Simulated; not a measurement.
# Br6Cd2, a composed functional: a self-consistent calculation at fixed positions

Program: an electronic-structure code (development build), plane waves with its own PAW datasets. The cell is a known structure type with other elements put in, at an estimated volume. It was generated, and needn't be a real material.

## Input

Lengths are in Å, energies in eV and positions fractional. Keys for the starting density, mixing and convergence are left out.

```yaml
crystal:
  lattice:
    - [3.604547, 6.219406, 0.0]
    - [3.604547, -6.219406, 0.0]
    - [2.404306, 0.0, -6.263432]
  atoms:
    - { symbol: Br, position: [0.211, 0.211, 0.753] }
    - { symbol: Br, position: [0.789, 0.789, 0.247] }
    - { symbol: Cd, position: [0.166, 0.834, 0.0] }
    - { symbol: Cd, position: [0.834, 0.166, 0.0] }
    - { symbol: Br, position: [0.408, 0.05, 0.24] }
    - { symbol: Br, position: [0.95, 0.592, 0.76] }
    - { symbol: Br, position: [0.592, 0.95, 0.76] }
    - { symbol: Br, position: [0.05, 0.408, 0.24] }
kpoints:
  mp_grid: { grid: [3, 3, 3], shift: [0.5, 0.5, 0.0] }
magnetization:
  spin_polarized: false
scf:
  occupations: { method: gaussian, width: 0.0132 }
  lower_state_search: "off"
hamiltonian:
  pseudopotentials: { kind: paw }
  xc:
    exchange: { pbe: { weight: 1.0, kappa: 0.835, mu: 0.2351 } }
    correlation: pbe
basis:
  ecutwfc: 420
```

## Result

- Free energy: -33290.0546 eV per cell, -4161.2568 eV per atom (its zero depends on the PAW datasets)
- Energy extrapolated to zero smearing: -33290.0526 eV per cell
- Valence electrons: 82
- k-points at the start of the run: 10
- Spin: not polarised

Electrons near each atom are the smooth valence density's integral over a sphere (radii in Å: Br 1.40, Cd 1.40). The spheres may overlap, only waves up to 11 Å⁻¹ are summed, and the values aren't ionic charges.

| Atom | Electrons |
|---|---|
| Br 1 | 5.97 |
| Br 2 | 5.97 |
| Cd 3 | 18.62 |
| Cd 4 | 18.62 |
| Br 5 | 5.96 |
| Br 6 | 5.96 |
| Br 7 | 5.96 |
| Br 8 | 5.96 |

Long-wave Fourier components of the smooth valence density, as its integral over the cell times exp(-iG·r), in electrons:

| h k l | d, Å | Re | Im |
|---|---|---|---|
| 0 0 1 | 6.263 | 37.4 | 0.00 |
| 1 -1 0 | 6.219 | -20.4 | 0.00 |
| 0 1 0 | 5.919 | 21.7 | 0.00 |
| 1 0 0 | 5.919 | 21.7 | 0.00 |
| 0 1 1 | 5.197 | 18.5 | 0.00 |
| 1 0 1 | 5.197 | 18.5 | 0.00 |
| 1 -1 1 | 4.413 | -16.5 | 0.00 |
| 1 -1 -1 | 4.413 | -16.5 | 0.00 |
| 0 1 -1 | 3.752 | 14.4 | 0.00 |
| 1 0 -1 | 3.752 | 14.4 | 0.00 |
| 1 1 1 | 3.540 | 28.0 | 0.00 |
| 1 -2 0 | 3.530 | -29.5 | 0.00 |
| 2 -1 0 | 3.530 | -29.5 | 0.00 |
| 1 1 0 | 3.365 | 9.61 | 0.00 |

This state isn't known to be the ground state.
